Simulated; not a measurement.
# PdCs2I6, LDA: a self-consistent calculation at fixed positions

Program: an electronic-structure code (development build), plane waves with its own PAW datasets. The cell is a slab in vacuum. It was generated, and needn't be a real material.

## Input

Lengths are in Å, energies in eV and positions fractional. Keys for the starting density, mixing and convergence are left out.

```yaml
crystal:
  lattice:
    - [7.550853, 0.0, 0.0]
    - [-2.365728, -7.284124, 0.0]
    - [0.0, 0.0, 22.67911552]
  atoms:
    - { symbol: Pd, position: [0.669336, 0.359964, 0.55311956] }
    - { symbol: Cs, position: [0.312611, 0.696652, 0.62520584] }
    - { symbol: Cs, position: [0.028578, 0.979831, 0.4823883] }
    - { symbol: I, position: [0.536111, 0.015427, 0.48934807] }
    - { symbol: I, position: [0.345072, 0.200828, 0.60800312] }
    - { symbol: I, position: [0.762344, 0.623773, 0.6001992] }
    - { symbol: I, position: [0.990495, 0.466937, 0.49280602] }
    - { symbol: I, position: [0.529879, 0.564555, 0.44934353] }
    - { symbol: I, position: [0.308185, 0.65501, 0.37479416] }
kpoints:
  mp_grid: { grid: [3, 3, 1], shift: [0.5, 0.0, 0.0] }
magnetization:
  spin_polarized: false
scf:
  occupations: { method: gaussian, width: 0.093 }
  lower_state_search: "off"
hamiltonian:
  pseudopotentials: { kind: paw }
  xc: lda
efield:
  axis: 3
  dipole_correction: true
  amplitude: -0.11
basis:
  ecutwfc: 420
```

## Result

- Free energy: -61993.8432 eV per cell, -6888.2048 eV per atom (its zero depends on the PAW datasets)
- Energy extrapolated to zero smearing: -61993.8432 eV per cell
- Valence electrons: 138
- k-points at the start of the run: 5
- Spin: not polarised

Electrons near each atom are the smooth valence density's integral over a sphere (radii in Å: Pd 1.40, Cs 1.40, I 1.40). The spheres may overlap, only waves up to 11 Å⁻¹ are summed, and the values aren't ionic charges.

| Atom | Electrons |
|---|---|
| Pd 1 | 17.55 |
| Cs 2 | 6.67 |
| Cs 3 | 6.67 |
| I 4 | 15.08 |
| I 5 | 15.11 |
| I 6 | 15.41 |
| I 7 | 15.08 |
| I 8 | 15.05 |
| I 9 | 15.08 |

Long-wave Fourier components of the smooth valence density, as its integral over the cell times exp(-iG·r), in electrons:

| h k l | d, Å | Re | Im |
|---|---|---|---|
| 0 0 1 | 22.679 | -120 | 12.5 |
| 0 0 2 | 11.340 | 75.6 | -19.1 |
| 0 0 3 | 7.560 | -27.5 | 16.8 |
| 0 1 0 | 7.284 | -34.5 | 4.92 |
| 1 0 0 | 7.182 | -31.5 | 2.24 |
| 0 1 1 | 6.935 | 41.7 | -0.06 |
| 0 1 -1 | 6.935 | 15.8 | -1.55 |
| 1 0 1 | 6.846 | 15.8 | -8.34 |
| 1 0 -1 | 6.846 | 36.1 | -6.15 |
| 1 -1 0 | 6.152 | -9.17 | -16.2 |
| 0 1 2 | 6.129 | -35.1 | -8.48 |
| 0 1 -2 | 6.129 | 6.16 | -8.31 |
| 1 0 2 | 6.067 | 4.08 | 19.4 |
| 1 0 -2 | 6.067 | -28.7 | 16.8 |

This state isn't known to be the ground state.
